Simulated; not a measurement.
# Lu2In2Te4, r2SCAN: a self-consistent calculation at fixed positions

Program: an electronic-structure code (development build), plane waves with its own PAW datasets. The cell is a known structure type with other elements put in, at an estimated volume. It was generated, and needn't be a real material.

## Input

Lengths are in Å, energies in eV and positions fractional. Keys for the starting density, mixing and convergence are left out.

```yaml
crystal:
  lattice:
    - [-4.151985, 4.151985, 3.510173]
    - [4.151985, -4.151985, 3.510173]
    - [4.151985, 4.151985, -3.510173]
  atoms:
    - { symbol: Lu, position: [0.25, 0.25, 0.0] }
    - { symbol: Lu, position: [0.75, 0.75, 0.0] }
    - { symbol: In, position: [0.75, 0.25, 0.5] }
    - { symbol: In, position: [0.25, 0.75, 0.5] }
    - { symbol: Te, position: [0.6813, 0.1813, 0.8626] }
    - { symbol: Te, position: [0.1813, 0.3187, 0.5] }
    - { symbol: Te, position: [0.3187, 0.8187, 0.1374] }
    - { symbol: Te, position: [0.8187, 0.6813, 0.5] }
kpoints:
  mp_grid: { grid: [4, 4, 3], shift: [0.5, 0.5, 0.0] }
magnetization:
  spin_polarized: false
scf:
  occupations: { method: gaussian, width: 0.0102 }
  lower_state_search: "off"
hamiltonian:
  pseudopotentials: { kind: paw }
  xc: r2scan
basis:
  ecutwfc: 500
```

## Result

- Free energy: -68693.3137 eV per cell, -8586.6642 eV per atom (its zero depends on the PAW datasets)
- Energy extrapolated to zero smearing: -68693.3137 eV per cell
- Valence electrons: 140
- k-points at the start of the run: 16
- Spin: not polarised

Electrons near each atom are the smooth valence density's integral over a sphere (radii in Å: Lu 1.40, In 1.40, Te 1.40). The spheres may overlap, only waves up to 11 Å⁻¹ are summed, and the values aren't ionic charges.

| Atom | Electrons |
|---|---|
| Lu 1 | 22.64 |
| Lu 2 | 22.64 |
| In 3 | 11.59 |
| In 4 | 11.59 |
| Te 5 | 14.17 |
| Te 6 | 14.17 |
| Te 7 | 14.17 |
| Te 8 | 14.17 |

Long-wave Fourier components of the smooth valence density, as its integral over the cell times exp(-iG·r), in electrons:

| h k l | d, Å | Re | Im |
|---|---|---|---|
| 0 0 1 | 5.872 | 12.7 | 0.00 |
| 1 -1 0 | 5.872 | 12.7 | 0.00 |
| 1 -1 1 | 4.152 | 28.1 | 0.00 |
| 1 -1 -1 | 4.152 | 28.1 | 0.00 |
| 1 1 -1 | 3.510 | -11.1 | 0.00 |
| 0 1 1 | 3.283 | 28.0 | 0.00 |
| 0 1 -2 | 3.283 | -28.0 | 0.00 |
| 1 0 1 | 3.283 | -28.0 | 0.00 |
| 1 0 -2 | 3.283 | 28.0 | 0.00 |
| 1 -2 0 | 3.283 | -28.0 | 0.00 |
| 1 -2 1 | 3.283 | 28.0 | 0.00 |
| 2 -1 0 | 3.283 | 28.0 | 0.00 |
| 2 -1 -1 | 3.283 | -28.0 | 0.00 |
| 0 2 -1 | 3.013 | -25.4 | 0.00 |

This state isn't known to be the ground state.
